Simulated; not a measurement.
# B2Sr2P4K4, a composed functional: a self-consistent calculation at fixed positions

Program: an electronic-structure code (development build), plane waves with its own PAW datasets. The cell is a known structure type with other elements put in, at an estimated volume, with no exact symmetry. It was generated, and needn't be a real material.

## Input

Lengths are in Å, energies in eV and positions fractional. Keys for the starting density, mixing and convergence are left out.

```yaml
crystal:
  lattice:
    - [0.07111151, -0.0162424, 6.42317963]
    - [6.62650178, 0.05969251, 0.07346599]
    - [3.34309157, 7.27197181, -3.19324104]
  atoms:
    - { symbol: B, position: [0.742736, 0.506703, 0.971079] }
    - { symbol: B, position: [0.293612, 0.489082, 0.014124] }
    - { symbol: Sr, position: [0.22967, 0.014823, 0.006281] }
    - { symbol: Sr, position: [0.751536, 0.976789, 0.993009] }
    - { symbol: P, position: [0.582215, 0.603926, 0.192218] }
    - { symbol: P, position: [0.4452, 0.404682, 0.824392] }
    - { symbol: P, position: [0.923619, 0.769588, 0.821686] }
    - { symbol: P, position: [0.0886, 0.205493, 0.188471] }
    - { symbol: K, position: [0.811742, 0.447111, 0.627757] }
    - { symbol: K, position: [0.177139, 0.581695, 0.35181] }
    - { symbol: K, position: [0.655843, 0.057565, 0.357811] }
    - { symbol: K, position: [0.310305, 0.946107, 0.631814] }
kpoints:
  mp_grid: { grid: [3, 3, 3], shift: [0.5, 0.5, 0.0] }
magnetization:
  spin_polarized: false
scf:
  occupations: { method: methfessel_paxton, width: 0.0445 }
  lower_state_search: "off"
hamiltonian:
  pseudopotentials: { kind: paw }
  xc: { exchange: r2scan, correlation: pbesol }
total_charge: 2
basis:
  ecutwfc: 500
```

## Result

- Free energy: -16682.1050 eV per cell, -1390.1754 eV per atom (its zero depends on the PAW datasets)
- Energy extrapolated to zero smearing: -16682.1050 eV per cell
- Valence electrons: 80
- k-points at the start of the run: 14
- Spin: not polarised

Electrons near each atom are the smooth valence density's integral over a sphere (radii in Å: B 1.15, Sr 1.40, P 1.39, K 1.40). The spheres may overlap, only waves up to 11 Å⁻¹ are summed, and the values aren't ionic charges.

| Atom | Electrons |
|---|---|
| B 1 | 2.17 |
| B 2 | 2.09 |
| Sr 3 | 8.15 |
| Sr 4 | 8.14 |
| P 5 | 4.35 |
| P 6 | 4.42 |
| P 7 | 4.35 |
| P 8 | 4.32 |
| K 9 | 7.83 |
| K 10 | 7.82 |
| K 11 | 7.82 |
| K 12 | 7.82 |

Long-wave Fourier components of the smooth valence density, as its integral over the cell times exp(-iG·r), in electrons:

| h k l | d, Å | Re | Im |
|---|---|---|---|
| 0 0 1 | 7.233 | 8.60 | -1.12 |
| 0 1 1 | 6.065 | 6.11 | -0.90 |
| 0 1 0 | 5.982 | 6.19 | 1.75 |
| 1 0 -1 | 5.881 | 3.05 | -0.33 |
| 1 0 0 | 5.858 | -0.77 | 0.00 |
| 1 1 0 | 4.663 | -0.82 | -0.77 |
| 1 -1 -1 | 4.561 | 1.43 | 0.25 |
| 1 1 1 | 3.935 | 9.84 | 1.80 |
| 0 1 2 | 3.933 | 8.75 | -0.83 |
| 1 1 -1 | 3.903 | -7.43 | 0.55 |
| 1 -1 -2 | 3.886 | 11.6 | 0.73 |
| 1 0 -2 | 3.866 | 2.49 | 1.60 |
| 0 1 -1 | 3.865 | 8.66 | 0.58 |
| 1 0 1 | 3.846 | -1.06 | 0.61 |

This state isn't known to be the ground state.
